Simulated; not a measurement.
# Co4Pr4AlRe, PBE: a self-consistent calculation at fixed positions

Program: an electronic-structure code (development build), plane waves with its own PAW datasets. The cell is a crystal's, with a point defect. It was generated, and needn't be a real material.

## Input

Lengths are in Å, energies in eV and positions fractional. Keys for the starting density, mixing and convergence are left out.

```yaml
crystal:
  lattice:
    - [4.791625, 2.794909, 0.007024]
    - [4.794, -2.798971, -0.001438]
    - [1.856166, -0.01215, -7.514023]
  atoms:
    - { symbol: Co, position: [0.273165, 0.004934, 0.990862] }
    - { symbol: Co, position: [0.013418, 0.713289, 0.507044] }
    - { symbol: Co, position: [0.706251, 0.022561, 0.017949] }
    - { symbol: Co, position: [0.989825, 0.2949, 0.496329] }
    - { symbol: Pr, position: [0.508717, 0.213128, 0.638755] }
    - { symbol: Pr, position: [0.789259, 0.495681, 0.853932] }
    - { symbol: Pr, position: [0.49045, 0.799444, 0.350623] }
    - { symbol: Pr, position: [0.212428, 0.49742, 0.139867] }
    - { symbol: Al, position: [0.12589, 0.879183, 0.749286] }
    - { symbol: Re, position: [0.874863, 0.128738, 0.253188] }
kpoints:
  mp_grid: { grid: [4, 4, 3], shift: [0.0, 0.0, 0.0] }
magnetization:
  spin_polarized: false
scf:
  occupations: { method: fermi_dirac }
  lower_state_search: "off"
hamiltonian:
  pseudopotentials: { kind: paw }
  xc: pbe
basis:
  ecutwfc: 420
```

## Result

- Free energy: -59648.0788 eV per cell, -5964.8079 eV per atom (its zero depends on the PAW datasets)
- Energy extrapolated to zero smearing: -59647.2696 eV per cell
- Valence electrons: 138
- k-points at the start of the run: 26
- Spin: not polarised

Electrons near each atom are the smooth valence density's integral over a sphere (radii in Å: Co 1.39, Pr 1.40, Al 1.40, Re 1.40). The spheres may overlap, only waves up to 11 Å⁻¹ are summed, and the values aren't ionic charges.

| Atom | Electrons |
|---|---|
| Co 1 | 16.69 |
| Co 2 | 16.72 |
| Co 3 | 16.73 |
| Co 4 | 16.72 |
| Pr 5 | 10.48 |
| Pr 6 | 10.48 |
| Pr 7 | 10.49 |
| Pr 8 | 10.47 |
| Al 9 | 2.17 |
| Re 10 | 13.51 |

Long-wave Fourier components of the smooth valence density, as its integral over the cell times exp(-iG·r), in electrons:

| h k l | d, Å | Re | Im |
|---|---|---|---|
| 0 0 1 | 7.515 | -0.27 | -11.9 |
| 0 1 0 | 4.795 | 18.3 | -10.3 |
| 1 0 0 | 4.794 | 19.4 | 6.33 |
| 1 1 0 | 4.654 | -4.77 | 0.05 |
| 1 1 1 | 4.463 | 1.46 | -9.49 |
| 0 1 1 | 4.295 | 25.6 | -10.4 |
| 1 0 1 | 4.283 | -24.6 | -6.25 |
| 1 0 -1 | 3.837 | -20.9 | 4.85 |
| 0 1 -1 | 3.829 | 21.0 | 5.58 |
| 0 0 2 | 3.757 | 37.3 | -2.09 |
| 1 1 -1 | 3.591 | -0.80 | 7.69 |
| 1 1 2 | 3.340 | 13.2 | 1.85 |
| 0 1 2 | 3.157 | 4.68 | 2.57 |
| 1 0 2 | 3.148 | 9.31 | -6.42 |

This state isn't known to be the ground state.
